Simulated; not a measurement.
# MoI2O2, a composed functional: a self-consistent calculation at fixed positions

Program: an electronic-structure code (development build), plane waves with its own PAW datasets. The cell is a known structure type with other elements put in, at an estimated volume. It was generated, and needn't be a real material.

## Input

Lengths are in Å, energies in eV and positions fractional. Keys for the starting density, mixing and convergence are left out.

```yaml
crystal:
  lattice:
    - [0.0, 3.88586496, 0.0]
    - [3.73012731, 0.0, 0.0]
    - [1.86506365, 1.94293248, -8.27362132]
  atoms:
    - { symbol: Mo, position: [0.0, 0.0, 0.0] }
    - { symbol: I, position: [0.16072, 0.16072, 0.67856] }
    - { symbol: I, position: [0.83928, 0.83928, 0.32144] }
    - { symbol: O, position: [0.5, 0.0, 0.0] }
    - { symbol: O, position: [0.0, 0.5, 0.0] }
kpoints:
  mp_grid: { grid: [5, 5, 2], shift: [0.0, 0.5, 0.0] }
magnetization:
  spin_polarized: false
scf:
  occupations: { method: fermi_dirac }
  lower_state_search: "off"
hamiltonian:
  pseudopotentials: { kind: paw }
  xc: { exchange: r2scan, correlation: pbesol }
basis:
  ecutwfc: 500
```

## Result

- Free energy: -21190.9715 eV per cell, -4238.1943 eV per atom (its zero depends on the PAW datasets)
- Energy extrapolated to zero smearing: -21190.9508 eV per cell
- Valence electrons: 60
- k-points at the start of the run: 26
- Spin: not polarised

Electrons near each atom are the smooth valence density's integral over a sphere (radii in Å: Mo 1.40, I 1.40, O 0.95). The spheres may overlap, only waves up to 11 Å⁻¹ are summed, and the values aren't ionic charges.

| Atom | Electrons |
|---|---|
| Mo 1 | 13.33 |
| I 2 | 15.08 |
| I 3 | 15.08 |
| O 4 | 5.73 |
| O 5 | 5.83 |

Long-wave Fourier components of the smooth valence density, as its integral over the cell times exp(-iG·r), in electrons:

| h k l | d, Å | Re | Im |
|---|---|---|---|
| 0 0 1 | 8.274 | 10.6 | 0.00 |
| 0 0 2 | 4.137 | 4.19 | 0.00 |
| 1 0 0 | 3.783 | 21.8 | 0.00 |
| 1 0 1 | 3.783 | 21.8 | 0.00 |
| 0 1 0 | 3.639 | 21.2 | 0.00 |
| 0 1 1 | 3.639 | 21.2 | 0.00 |
| 1 0 2 | 3.177 | -13.1 | 0.00 |
| 1 0 -1 | 3.177 | -13.1 | 0.00 |
| 0 1 -1 | 3.090 | -12.9 | 0.00 |
| 0 1 2 | 3.090 | -12.9 | 0.00 |
| 0 0 3 | 2.758 | 33.4 | 0.00 |
| 1 1 1 | 2.691 | 16.7 | 0.00 |
| 1 -1 0 | 2.691 | 16.7 | 0.00 |
| 1 -1 1 | 2.559 | -9.12 | 0.00 |

This state isn't known to be the ground state.
